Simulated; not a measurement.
# Mn6Ge6Zr, r2SCAN: a self-consistent calculation at fixed positions

Program: an electronic-structure code (development build), plane waves with its own PAW datasets. The cell is strained, with displaced atoms. It was generated, and needn't be a real material.

## Input

Lengths are in Å, energies in eV and positions fractional. Keys for the starting density, mixing and convergence are left out.

```yaml
crystal:
  lattice:
    - [2.529356, 4.532142, 0.023605]
    - [-2.563062, 4.551602, -0.012752]
    - [0.057301, 0.009876, 7.463452]
  atoms:
    - { symbol: Mn, position: [0.526697, 0.494324, 0.260252] }
    - { symbol: Mn, position: [0.485919, 0.998392, 0.236177] }
    - { symbol: Mn, position: [0.052665, 0.500003, 0.253761] }
    - { symbol: Mn, position: [0.032807, 0.492186, 0.760662] }
    - { symbol: Mn, position: [0.48059, 0.983715, 0.751216] }
    - { symbol: Mn, position: [0.477886, 0.492564, 0.743713] }
    - { symbol: Ge, position: [0.344857, 0.313364, 0.466113] }
    - { symbol: Ge, position: [0.665836, 0.68522, 0.493867] }
    - { symbol: Zr, position: [0.980833, 0.978415, 0.494275] }
    - { symbol: Ge, position: [0.980578, 0.015281, 0.153479] }
    - { symbol: Ge, position: [0.984795, 0.010775, 0.853997] }
    - { symbol: Ge, position: [0.295553, 0.335368, 0.984278] }
    - { symbol: Ge, position: [0.675064, 0.707872, 0.01788] }
kpoints:
  mp_grid: { grid: [4, 4, 3], shift: [0.0, 0.5, 0.5] }
magnetization:
  spin_polarized: false
scf:
  occupations: { method: fermi_dirac }
  lower_state_search: "off"
hamiltonian:
  pseudopotentials: { kind: paw }
  xc: r2scan
basis:
  ecutwfc: 500
```

## Result

- Free energy: -53431.8043 eV per cell, -4110.1388 eV per atom (its zero depends on the PAW datasets)
- Energy extrapolated to zero smearing: -53431.5207 eV per cell
- Valence electrons: 186
- k-points at the start of the run: 24
- Spin: not polarised

Electrons near each atom are the smooth valence density's integral over a sphere (radii in Å: Mn 1.40, Ge 1.40, Zr 1.40). The spheres may overlap, only waves up to 11 Å⁻¹ are summed, and the values aren't ionic charges.

| Atom | Electrons |
|---|---|
| Mn 1 | 15.13 |
| Mn 2 | 15.56 |
| Mn 3 | 15.46 |
| Mn 4 | 15.30 |
| Mn 5 | 15.09 |
| Mn 6 | 14.90 |
| Ge 7 | 13.98 |
| Ge 8 | 13.57 |
| Zr 9 | 10.10 |
| Ge 10 | 13.39 |
| Ge 11 | 13.30 |
| Ge 12 | 13.89 |
| Ge 13 | 13.65 |

Long-wave Fourier components of the smooth valence density, as the integral over the cell of the density times exp(-iG·r), in electrons:

| h k l | d, Å | Re | Im |
|---|---|---|---|
| 0 0 1 | 7.463 | 5.47 | -4.16 |
| 1 1 0 | 4.542 | -22.8 | 6.65 |
| 0 1 0 | 4.456 | -11.8 | 0.18 |
| 1 0 0 | 4.427 | -15.2 | -5.81 |
| 1 1 1 | 3.884 | -0.69 | -0.40 |
| 1 1 -1 | 3.875 | -0.24 | -1.93 |
| 0 1 -1 | 3.846 | 7.57 | -1.41 |
| 1 0 1 | 3.832 | 13.0 | 0.42 |
| 0 1 1 | 3.806 | 7.07 | -0.80 |
| 1 0 -1 | 3.784 | 6.01 | -2.66 |
| 0 0 2 | 3.731 | -27.6 | 6.80 |
| 1 1 2 | 2.887 | -10.1 | -2.01 |
| 1 1 -2 | 2.880 | 1.60 | 0.60 |
| 0 1 -2 | 2.877 | -0.59 | 8.71 |

This state isn't known to be the ground state. Spin polarisation was switched off, and a magnetic state may lie much lower.
